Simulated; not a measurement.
# Bi4Mg4Ba2, a composed functional: a self-consistent calculation at fixed positions

Program: an electronic-structure code (development build), plane waves with its own PAW datasets. The cell is a crystal's, with a point defect. It was generated, and needn't be a real material.

## Input

Lengths are in Å, energies in eV and positions fractional. Keys for the starting density, mixing and convergence are left out.

```yaml
crystal:
  lattice:
    - [7.484024, 4.272211, 0.063957]
    - [-2.502958, 4.286558, -0.011988]
    - [0.064225, 0.013668, 8.230727]
  atoms:
    - { symbol: Bi, position: [0.181803, 0.53384, 0.247683] }
    - { symbol: Mg, position: [0.673132, 0.932144, 0.301441] }
    - { symbol: Bi, position: [0.336718, 0.02769, 0.737025] }
    - { symbol: Bi, position: [0.851258, 0.48059, 0.759954] }
    - { symbol: Mg, position: [0.171055, 0.5287, 0.612781] }
    - { symbol: Mg, position: [0.656145, 0.001008, 0.63648] }
    - { symbol: Mg, position: [0.344025, 0.946953, 0.375498] }
    - { symbol: Bi, position: [0.824889, 0.466308, 0.34308] }
    - { symbol: Ba, position: [0.024139, 0.00254, 0.019933] }
    - { symbol: Ba, position: [0.4791, 0.566517, 0.985551] }
kpoints:
  mp_grid: { grid: [2, 4, 3], shift: [0.0, 0.5, 0.5] }
magnetization:
  spin_polarized: false
scf:
  occupations: { method: fermi_dirac }
  lower_state_search: "off"
hamiltonian:
  pseudopotentials: { kind: paw }
  xc: { exchange: r2scan, correlation: pbe }
basis:
  ecutwfc: 500
```

## Result

- Free energy: -69274.1228 eV per cell, -6927.4123 eV per atom (its zero depends on the PAW datasets)
- Energy extrapolated to zero smearing: -69274.0400 eV per cell
- Valence electrons: 120
- k-points at the start of the run: 12
- Spin: not polarised

Electrons near each atom are the smooth valence density's integral over a sphere (radii in Å: Bi 1.40, Mg 1.40, Ba 1.40). The spheres may overlap, only waves up to 11 Å⁻¹ are summed, and the values aren't ionic charges.

| Atom | Electrons |
|---|---|
| Bi 1 | 13.05 |
| Mg 2 | 8.99 |
| Bi 3 | 13.04 |
| Bi 4 | 12.92 |
| Mg 5 | 8.74 |
| Mg 6 | 8.76 |
| Mg 7 | 8.85 |
| Bi 8 | 12.86 |
| Ba 9 | 7.37 |
| Ba 10 | 7.37 |

Long-wave Fourier components of the smooth valence density, as the integral over the cell of the density times exp(-iG·r), in electrons:

| h k l | d, Å | Re | Im |
|---|---|---|---|
| 1 0 0 | 8.616 | 2.58 | -3.27 |
| 0 0 1 | 8.230 | -13.8 | -0.37 |
| 1 0 1 | 5.996 | 3.01 | -7.12 |
| 1 0 -1 | 5.907 | 2.59 | 1.01 |
| 0 1 0 | 4.963 | -6.37 | 6.83 |
| 1 -1 0 | 4.319 | -30.9 | 0.79 |
| 2 0 0 | 4.308 | -26.0 | 6.80 |
| 1 1 0 | 4.283 | -22.1 | -8.26 |
| 0 1 -1 | 4.259 | -10.1 | -7.01 |
| 0 1 1 | 4.241 | 4.93 | 5.92 |
| 0 0 2 | 4.115 | -31.4 | 5.65 |
| 1 -1 1 | 3.843 | 36.4 | -2.58 |
| 2 0 1 | 3.841 | 10.3 | 6.76 |
| 1 -1 -1 | 3.806 | 10.1 | -0.40 |

This state isn't known to be the ground state.
